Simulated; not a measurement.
# Zn2Te2, PBE: a self-consistent calculation at fixed positions

Program: an electronic-structure code (development build), plane waves with its own PAW datasets. The cell is a known structure type with other elements put in, then strained and with its atoms displaced. It was generated, and needn't be a real material.

## Input

Lengths are in Å, energies in eV and positions fractional. Keys for the starting density, mixing and convergence are left out.

```yaml
crystal:
  lattice:
    - [2.318003, 3.98641, 0.067818]
    - [-2.135331, 3.880945, 0.00643]
    - [0.099552, 0.069516, 7.360306]
  atoms:
    - { symbol: Zn, position: [0.27504, 0.377829, 0.983217] }
    - { symbol: Zn, position: [0.731665, 0.630622, 0.509406] }
    - { symbol: Te, position: [0.385649, 0.249645, 0.414293] }
    - { symbol: Te, position: [0.734523, 0.631381, 0.86804] }
kpoints:
  mp_grid: { grid: [5, 5, 3], shift: [0.5, 0.0, 0.5] }
magnetization:
  spin_polarized: false
scf:
  occupations: { method: fermi_dirac }
  lower_state_search: "off"
hamiltonian:
  pseudopotentials: { kind: paw }
  xc: pbe
basis:
  ecutwfc: 420
```

## Result

- Free energy: -20598.7172 eV per cell, -5149.6793 eV per atom (its zero depends on the PAW datasets)
- Energy extrapolated to zero smearing: -20598.7171 eV per cell
- Valence electrons: 56
- k-points at the start of the run: 38
- Spin: not polarised

Electrons near each atom are the smooth valence density's integral over a sphere (radii in Å: Zn 1.40, Te 1.40). The spheres may overlap, only waves up to 11 Å⁻¹ are summed, and the values aren't ionic charges.

| Atom | Electrons |
|---|---|
| Zn 1 | 11.12 |
| Zn 2 | 11.24 |
| Te 3 | 14.16 |
| Te 4 | 14.22 |

Long-wave Fourier components of the smooth valence density, as the integral over the cell of the density times exp(-iG·r), in electrons:

| h k l | d, Å | Re | Im |
|---|---|---|---|
| 0 0 1 | 7.357 | -2.72 | 5.04 |
| 1 0 0 | 3.951 | -12.4 | 3.99 |
| 1 1 0 | 3.930 | -26.8 | 0.59 |
| 0 1 0 | 3.796 | -20.7 | -2.66 |
| 0 0 2 | 3.679 | 22.5 | 21.5 |
| 1 0 1 | 3.529 | -5.21 | -1.48 |
| 1 1 1 | 3.493 | 11.5 | -0.47 |
| 1 1 -1 | 3.441 | -7.49 | 4.58 |
| 1 0 -1 | 3.434 | 16.6 | -7.83 |
| 0 1 -1 | 3.393 | 5.62 | 7.64 |
| 0 1 1 | 3.355 | -15.6 | -4.88 |
| 1 0 2 | 2.737 | -6.05 | -9.95 |
| 1 1 2 | 2.710 | -13.1 | -7.05 |
| 1 1 -2 | 2.662 | -10.2 | 14.6 |

This state isn't known to be the ground state.
